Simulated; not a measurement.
# La2Cu2Ge2, PBE +U: a self-consistent calculation at fixed positions

Program: an electronic-structure code (development build), plane waves with its own PAW datasets. The cell is a known structure type with other elements put in, at an estimated volume. It was generated, and needn't be a real material.

## Input

Lengths are in Å, energies in eV and positions fractional. Keys for the starting density, mixing and convergence are left out.

```yaml
crystal:
  lattice:
    - [4.324067, 0.0, 0.0]
    - [-2.162033, 3.744753, 0.0]
    - [0.0, 0.0, 8.266926]
  atoms:
    - { symbol: La, position: [0.0, 0.0, 0.0] }
    - { symbol: La, position: [0.0, 0.0, 0.5] }
    - { symbol: Cu, position: [0.3333, 0.6667, 0.25] }
    - { symbol: Cu, position: [0.6666, 0.3333, 0.75] }
    - { symbol: Ge, position: [0.3333, 0.6667, 0.75] }
    - { symbol: Ge, position: [0.6666, 0.3333, 0.25] }
kpoints:
  mp_grid: { grid: [5, 5, 2], shift: [0.0, 0.0, 0.5] }
magnetization:
  spin_polarized: false
scf:
  occupations: { method: gaussian, width: 0.0634 }
  lower_state_search: "off"
hamiltonian:
  pseudopotentials: { kind: paw }
  xc: pbe
  hubbard:
    projectors: all-electron-ortho-atomic
    sites: [{ species: Cu, l: d, u_eff: 4.45 }]
basis:
  ecutwfc: 420
```

## Result

- Free energy: -34343.4078 eV per cell, -5723.9013 eV per atom (its zero depends on the PAW datasets)
- Energy extrapolated to zero smearing: -34343.4039 eV per cell
- Valence electrons: 88
- k-points at the start of the run: 9
- Spin: not polarised

Electrons near each atom are the smooth valence density's integral over a sphere (radii in Å: La 1.40, Cu 1.40, Ge 1.40). The spheres may overlap, only waves up to 11 Å⁻¹ are summed, and the values aren't ionic charges.

| Atom | Electrons |
|---|---|
| La 1 | 8.22 |
| La 2 | 8.22 |
| Cu 3 | 18.68 |
| Cu 4 | 18.68 |
| Ge 5 | 13.13 |
| Ge 6 | 13.13 |

Eigenvalues of the Hubbard occupation matrices (for one spin):

- Cu 3 3d: 0.97 0.97 0.98 0.98 0.98
- Cu 4 3d: 0.97 0.97 0.98 0.98 0.98

Long-wave Fourier components of the smooth valence density, as its integral over the cell times exp(-iG·r), in electrons:

| h k l | d, Å | Re | Im |
|---|---|---|---|
| 0 0 2 | 4.133 | -43.2 | 0.00 |
| 0 1 0 | 3.745 | -15.8 | 0.00 |
| 1 -1 0 | 3.745 | -15.9 | -0.01 |
| 1 0 0 | 3.745 | -15.9 | -0.01 |
| 0 1 1 | 3.411 | 8.59 | 0.00 |
| 0 1 -1 | 3.411 | -8.59 | 0.00 |
| 1 0 1 | 3.411 | -8.59 | 0.00 |
| 1 0 -1 | 3.411 | 8.59 | 0.00 |
| 1 -1 1 | 3.411 | 8.59 | 0.00 |
| 1 -1 -1 | 3.411 | -8.59 | 0.00 |
| 0 1 2 | 2.775 | 30.2 | 0.00 |
| 0 1 -2 | 2.775 | 30.2 | 0.00 |
| 1 0 2 | 2.775 | 30.2 | 0.01 |
| 1 0 -2 | 2.775 | 30.2 | 0.01 |

This state isn't known to be the ground state.
